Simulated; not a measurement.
# Ca2H2I2, LDA: a self-consistent calculation at fixed positions

Program: an electronic-structure code (development build), plane waves with its own PAW datasets. The cell is a known structure type with other elements put in, then strained and with its atoms displaced. It was generated, and needn't be a real material.

## Input

Lengths are in Å, energies in eV and positions fractional. Keys for the starting density, mixing and convergence are left out.

```yaml
crystal:
  lattice:
    - [4.147426, 0.001043, 0.032634]
    - [0.001043, 4.179388, -0.055994]
    - [0.05814, -0.099759, 7.410646]
  atoms:
    - { symbol: Ca, position: [0.961916, 0.493706, 0.139193] }
    - { symbol: Ca, position: [0.489476, 0.012943, 0.838646] }
    - { symbol: H, position: [0.976777, 0.00724, 0.007948] }
    - { symbol: H, position: [0.487476, 0.507876, 0.000121] }
    - { symbol: I, position: [0.978792, 0.41744, 0.705692] }
    - { symbol: I, position: [0.478203, 0.99455, 0.303993] }
kpoints:
  mp_grid: { grid: [4, 4, 3], shift: [0.5, 0.5, 0.5] }
magnetization:
  spin_polarized: false
scf:
  occupations: { method: fermi_dirac, width: 0.0152 }
  lower_state_search: "off"
hamiltonian:
  pseudopotentials: { kind: paw }
  xc: lda
basis:
  ecutwfc: 420
```

## Result

- Free energy: -18294.5720 eV per cell, -3049.0953 eV per atom (its zero depends on the PAW datasets)
- Energy extrapolated to zero smearing: -18294.5720 eV per cell
- Valence electrons: 56
- k-points at the start of the run: 24
- Spin: not polarised

Electrons near each atom are the smooth valence density's integral over a sphere (radii in Å: Ca 1.40, H 0.66, I 1.40). The spheres may overlap, only waves up to 11 Å⁻¹ are summed, and the values aren't ionic charges.

| Atom | Electrons |
|---|---|
| Ca 1 | 8.49 |
| Ca 2 | 8.52 |
| H 3 | 0.64 |
| H 4 | 0.64 |
| I 5 | 15.22 |
| I 6 | 15.17 |

Long-wave Fourier components of the smooth valence density, as its integral over the cell times exp(-iG·r), in electrons:

| h k l | d, Å | Re | Im |
|---|---|---|---|
| 0 0 1 | 7.408 | 2.90 | 0.92 |
| 0 1 0 | 4.178 | 1.66 | -6.78 |
| 1 0 0 | 4.147 | -0.18 | 1.23 |
| 0 0 2 | 3.704 | -21.5 | 0.54 |
| 0 1 -1 | 3.682 | -8.20 | 11.7 |
| 1 0 1 | 3.643 | -0.18 | 12.8 |
| 0 1 1 | 3.598 | 4.40 | -9.46 |
| 1 0 -1 | 3.595 | 2.75 | -10.9 |
| 1 1 0 | 2.945 | -27.0 | -9.04 |
| 1 -1 0 | 2.942 | -28.4 | 1.04 |
| 0 1 -2 | 2.809 | 0.73 | -16.2 |
| 1 0 2 | 2.784 | 3.77 | -20.8 |
| 1 -1 1 | 2.763 | -3.54 | -1.55 |
| 1 1 -1 | 2.744 | -2.22 | 0.37 |

This state isn't known to be the ground state.
